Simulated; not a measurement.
# K2La2Ti2O8, a composed functional: a self-consistent calculation at fixed positions

Program: an electronic-structure code (development build), plane waves with its own PAW datasets. The cell is strained, with displaced atoms. It was generated, and needn't be a real material.

## Input

Lengths are in Å, energies in eV and positions fractional. Keys for the starting density, mixing and convergence are left out.

```yaml
crystal:
  lattice:
    - [3.929369, 0.007002, -0.000864]
    - [0.007002, 3.937681, -0.008828]
    - [-0.00303, -0.030952, 13.654888]
  atoms:
    - { symbol: K, position: [0.25411, 0.236491, 0.595184] }
    - { symbol: K, position: [0.748856, 0.755518, 0.407245] }
    - { symbol: La, position: [0.238715, 0.256508, 0.895503] }
    - { symbol: La, position: [0.742985, 0.758343, 0.108409] }
    - { symbol: Ti, position: [0.743227, 0.747447, 0.740792] }
    - { symbol: Ti, position: [0.237853, 0.265072, 0.254972] }
    - { symbol: O, position: [0.739725, 0.235406, 0.76936] }
    - { symbol: O, position: [0.246123, 0.757791, 0.773089] }
    - { symbol: O, position: [0.24937, 0.76868, 0.231885] }
    - { symbol: O, position: [0.728557, 0.248041, 0.225213] }
    - { symbol: O, position: [0.244909, 0.24991, 0.39368] }
    - { symbol: O, position: [0.734839, 0.744997, 0.611572] }
    - { symbol: O, position: [0.244682, 0.266035, 0.071437] }
    - { symbol: O, position: [0.759311, 0.74908, 0.928028] }
kpoints:
  mp_grid: { grid: [5, 5, 2], shift: [0.5, 0.5, 0.0] }
magnetization:
  spin_polarized: false
scf:
  occupations: { method: fermi_dirac }
  lower_state_search: "off"
hamiltonian:
  pseudopotentials: { kind: paw }
  xc: { exchange: r2scan, correlation: pbe }
basis:
  ecutwfc: 500
```

## Result

- Free energy: -25194.7429 eV per cell, -1799.6245 eV per atom (its zero depends on the PAW datasets)
- Energy extrapolated to zero smearing: -25194.7429 eV per cell
- Valence electrons: 112
- k-points at the start of the run: 26
- Spin: not polarised

Electrons near each atom are the smooth valence density's integral over a sphere (radii in Å: K 1.40, La 1.40, Ti 1.40, O 0.95). The spheres may overlap, only waves up to 11 Å⁻¹ are summed, and the values aren't ionic charges.

| Atom | Electrons |
|---|---|
| K 1 | 7.87 |
| K 2 | 7.87 |
| La 3 | 8.10 |
| La 4 | 8.12 |
| Ti 5 | 11.83 |
| Ti 6 | 11.55 |
| O 7 | 5.76 |
| O 8 | 5.76 |
| O 9 | 5.77 |
| O 10 | 5.78 |
| O 11 | 5.64 |
| O 12 | 5.72 |
| O 13 | 5.64 |
| O 14 | 5.63 |

Long-wave Fourier components of the smooth valence density, as its integral over the cell times exp(-iG·r), in electrons:

| h k l | d, Å | Re | Im |
|---|---|---|---|
| 0 0 1 | 13.655 | 5.46 | 0.10 |
| 0 0 2 | 6.827 | -23.8 | -0.78 |
| 0 0 3 | 4.552 | -1.47 | -0.09 |
| 0 1 0 | 3.938 | 0.56 | 0.06 |
| 1 0 0 | 3.929 | -0.51 | -0.05 |
| 0 1 -1 | 3.788 | 13.3 | -1.00 |
| 0 1 1 | 3.779 | -14.7 | 0.34 |
| 1 0 -1 | 3.776 | 14.9 | 0.42 |
| 1 0 1 | 3.776 | -13.2 | -0.70 |
| 0 1 -2 | 3.418 | -2.34 | -0.25 |
| 0 0 4 | 3.414 | 3.99 | 2.13 |
| 1 0 -2 | 3.406 | -2.18 | -1.89 |
| 1 0 2 | 3.405 | 3.72 | 1.29 |
| 0 1 2 | 3.404 | 1.20 | -0.60 |

This state isn't known to be the ground state.
